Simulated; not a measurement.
# Fe2O4Tl2, PBE0: a self-consistent calculation at fixed positions

Program: an electronic-structure code (development build), plane waves with its own PAW datasets. The cell is strained, with displaced atoms. It was generated, and needn't be a real material.

## Input

Lengths are in Å, energies in eV and positions fractional. Keys for the starting density, mixing and convergence are left out.

```yaml
crystal:
  lattice:
    - [5.572756, -0.000801, -0.005661]
    - [-2.787072, 4.905917, -0.016231]
    - [-0.004507, -3.289662, 4.947926]
  atoms:
    - { symbol: Fe, position: [0.431304, 0.778331, 0.12088] }
    - { symbol: Fe, position: [0.651722, 0.301247, 0.913367] }
    - { symbol: O, position: [0.515354, 0.032476, 0.517494] }
    - { symbol: O, position: [0.484328, 0.002381, 0.998845] }
    - { symbol: O, position: [0.007056, 0.486762, 0.0185] }
    - { symbol: O, position: [0.493784, 0.508496, 0.995374] }
    - { symbol: Tl, position: [0.131137, 0.269444, 0.386246] }
    - { symbol: Tl, position: [0.888251, 0.776083, 0.651968] }
kpoints:
  mp_grid: { grid: [2, 3, 2], shift: [0, 0, 0] }
magnetization:
  spin_polarized: false
scf:
  occupations: { method: fermi_dirac, width: 0.0528 }
hamiltonian:
  pseudopotentials: { kind: paw }
  xc: pbe0
basis:
  ecutwfc: 420
```

## Result

The hybrid ran on the mesh above. Its free energy and density were then corrected to a 4×5×4 mesh, by adding the change that a PBE run showed between the two meshes.

- Free energy: -34108.3010 eV per cell, -4263.5376 eV per atom (its zero depends on the PAW datasets)
- Valence electrons: 82
- k-points at the start of the run: 8
- Spin: not polarised

Electrons near each atom are the smooth valence density's integral over a sphere (radii in Å: Fe 1.40, O 0.95, Tl 1.40). The spheres may overlap, only waves up to 11 Å⁻¹ are summed, and the values aren't ionic charges.

| Atom | Electrons |
|---|---|
| Fe 1 | 17.88 |
| Fe 2 | 17.58 |
| O 3 | 5.59 |
| O 4 | 5.82 |
| O 5 | 5.74 |
| O 6 | 6.00 |
| Tl 7 | 11.10 |
| Tl 8 | 11.09 |

Long-wave Fourier components of the smooth valence density, as its integral over the cell times exp(-iG·r), in electrons:

| h k l | d, Å | Re | Im |
|---|---|---|---|
| 0 0 1 | 4.935 | 19.4 | -0.63 |
| 0 1 -1 | 4.667 | -14.4 | 2.07 |
| 1 -1 0 | 4.603 | -13.1 | 1.36 |
| 1 0 0 | 4.597 | -17.1 | 4.05 |
| 0 1 0 | 4.074 | -1.36 | -0.87 |
| 1 0 -1 | 4.064 | -5.23 | 0.81 |
| 1 -1 1 | 4.059 | 1.95 | 1.16 |
| 0 1 -2 | 2.966 | -35.3 | -1.48 |
| 1 -1 -1 | 2.939 | -34.6 | -3.89 |
| 1 0 1 | 2.933 | -33.9 | 8.06 |
| 1 -2 1 | 2.821 | 34.1 | 2.32 |
| 1 1 -1 | 2.820 | 32.4 | -11.6 |
| 2 -1 0 | 2.786 | 32.6 | -4.28 |
| 1 0 -2 | 2.533 | -8.19 | -2.07 |

This state isn't known to be the ground state.
